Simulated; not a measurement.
# Sr2RuO4, HSE06: a self-consistent calculation at fixed positions

Program: an electronic-structure code (development build), plane waves with its own PAW datasets. The cell matches entry 2001493 of the Crystallography Open Database, at 0.982 times its volume per atom.

## Input

Lengths are in Å, energies in eV and positions fractional. Keys for the starting density, mixing and convergence are left out.

```yaml
crystal:
  lattice:
    - [0.0, 3.837445, 0.0]
    - [3.837445, 0.0, 0.0]
    - [1.918723, 1.918723, -6.326819]
  atoms:
    - { symbol: Sr, position: [0.14684, 0.14684, 0.70632] }
    - { symbol: Sr, position: [0.85316, 0.85316, 0.29368] }
    - { symbol: Ru, position: [0.5, 0.5, 0.0] }
    - { symbol: O, position: [0.5, 0.0, 0.0] }
    - { symbol: O, position: [0.0, 0.5, 0.0] }
    - { symbol: O, position: [0.3381, 0.3381, 0.3238] }
    - { symbol: O, position: [0.6619, 0.6619, 0.6762] }
kpoints:
  mp_grid: { grid: [3, 3, 2], shift: [0, 0, 0] }
magnetization:
  spin_polarized: false
scf:
  occupations: { method: fermi_dirac }
hamiltonian:
  pseudopotentials: { kind: paw }
  xc: hse06
basis:
  ecutwfc: 420
```

## Result

The hybrid ran on the mesh above. Its free energy and density were then corrected to a 5×5×3 mesh, by adding the change that a PBE run showed between the two meshes.

- Free energy: -15247.1200 eV per cell, -2178.1600 eV per atom (its zero depends on the PAW datasets)
- Valence electrons: 60
- k-points at the start of the run: 8
- Spin: not polarised

Electrons near each atom are the smooth valence density's integral over a sphere (radii in Å: Sr 1.40, Ru 1.40, O 0.95). The spheres may overlap, only waves up to 11 Å⁻¹ are summed, and the values aren't ionic charges.

| Atom | Electrons |
|---|---|
| Sr 1 | 8.09 |
| Sr 2 | 8.09 |
| Ru 3 | 16.02 |
| O 4 | 5.82 |
| O 5 | 5.82 |
| O 6 | 5.69 |
| O 7 | 5.69 |

Long-wave Fourier components of the smooth valence density, as its integral over the cell times exp(-iG·r), in electrons:

| h k l | d, Å | Re | Im |
|---|---|---|---|
| 0 0 1 | 6.327 | 15.8 | 0.00 |
| 0 1 1 | 3.672 | -9.43 | 0.00 |
| 1 0 1 | 3.672 | -9.43 | 0.00 |
| 0 1 0 | 3.672 | -9.43 | 0.00 |
| 1 0 0 | 3.672 | -9.43 | 0.00 |
| 0 0 2 | 3.163 | 4.95 | 0.00 |
| 0 1 2 | 2.838 | -8.27 | 0.00 |
| 0 1 -1 | 2.838 | -8.27 | 0.00 |
| 1 0 2 | 2.838 | -8.27 | 0.00 |
| 1 0 -1 | 2.838 | -8.27 | 0.00 |
| 1 1 1 | 2.713 | 16.8 | 0.00 |
| 1 -1 0 | 2.713 | 17.0 | 0.00 |
| 1 -1 1 | 2.494 | -5.47 | 0.00 |
| 1 -1 -1 | 2.494 | -5.47 | 0.00 |

This state isn't known to be the ground state.
